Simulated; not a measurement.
# Ce2H2Tm2Co2, PBE +U: a self-consistent calculation at fixed positions

Program: an electronic-structure code (development build), plane waves with its own PAW datasets. The cell is a known structure type with other elements put in, at an estimated volume. It was generated, and needn't be a real material.

## Input

Lengths are in Å, energies in eV and positions fractional. Keys for the starting density, mixing and convergence are left out.

```yaml
crystal:
  lattice:
    - [4.19142321, 0.0, 0.0]
    - [0.0, 4.19142321, 0.0]
    - [0.0, 0.0, 8.02491538]
  atoms:
    - { symbol: Ce, position: [0.25, 0.25, 0.6709], spin: 1.0 }
    - { symbol: Ce, position: [0.75, 0.75, 0.3291], spin: 1.0 }
    - { symbol: H, position: [0.25, 0.75, 0.5] }
    - { symbol: H, position: [0.75, 0.25, 0.5] }
    - { symbol: Tm, position: [0.25, 0.25, 0.1643], spin: 2.0 }
    - { symbol: Tm, position: [0.75, 0.75, 0.8357], spin: 2.0 }
    - { symbol: Co, position: [0.75, 0.25, 0.0], spin: 3.0 }
    - { symbol: Co, position: [0.25, 0.75, 0.0], spin: 3.0 }
kpoints:
  mp_grid: { grid: [4, 4, 3], shift: [0.0, 0.0, 0.0] }
magnetization:
  spin_polarized: true
scf:
  occupations: { method: fermi_dirac }
hamiltonian:
  pseudopotentials: { kind: paw }
  xc: pbe
  hubbard:
    projectors: atomic
    sites:
      - { species: Ce, l: f, u_eff: 3.34 }
      - { species: Co, l: d, u_eff: 3.5 }
      - { species: Tm, l: f, u_eff: 6.97 }
basis:
  ecutwfc: 420
```

## Result

- Free energy: -49250.0190 eV per cell, -6156.2524 eV per atom (its zero depends on the PAW datasets)
- Energy extrapolated to zero smearing: -49249.9236 eV per cell
- Valence electrons: 106
- k-points at the start of the run: 26 (the crystal's symmetry wasn't imposed)
- Spin: collinear
- Total spin moment of the cell: about 6.1 μB

Electrons near each atom are the smooth valence density's integral over a sphere (radii in Å: Ce 1.40, H 0.66, Tm 1.40, Co 1.39). The spheres may overlap, only waves up to 11 Å⁻¹ are summed, and the values aren't ionic charges. The spin moments are the program's own, from other spheres that don't overlap.

| Atom | Electrons | Spin moment, μB |
|---|---|---|
| Ce 1 | 9.33 | 0.97 |
| Ce 2 | 9.33 | 0.97 |
| H 3 | 0.63 | 0.01 |
| H 4 | 0.63 | 0.01 |
| Tm 5 | 21.20 | 2.08 |
| Tm 6 | 21.20 | 2.08 |
| Co 7 | 17.04 | -0.47 |
| Co 8 | 17.04 | -0.48 |

Long-wave Fourier components of the smooth valence density, as its integral over the cell times exp(-iG·r), in electrons:

| h k l | d, Å | Re | Im |
|---|---|---|---|
| 0 0 1 | 8.025 | 42.9 | 0.00 |
| 0 0 2 | 4.013 | 5.98 | 0.00 |
| 0 1 1 | 3.715 | -19.0 | 0.00 |
| 0 1 -1 | 3.715 | 19.0 | 0.00 |
| 1 0 1 | 3.715 | -19.0 | 0.00 |
| 1 0 -1 | 3.715 | 19.0 | 0.00 |
| 1 1 0 | 2.964 | -13.1 | 0.00 |
| 1 -1 0 | 2.964 | 13.1 | 0.00 |
| 0 1 2 | 2.898 | -34.1 | 0.00 |
| 0 1 -2 | 2.898 | 34.1 | 0.00 |
| 1 0 2 | 2.898 | -34.1 | 0.00 |
| 1 0 -2 | 2.898 | 34.1 | 0.00 |
| 1 1 1 | 2.780 | 11.5 | 0.00 |
| 1 1 -1 | 2.780 | 11.5 | 0.00 |

This state isn't known to be the ground state. An open f shell has many self-consistent states, and a run often ends in a higher one.
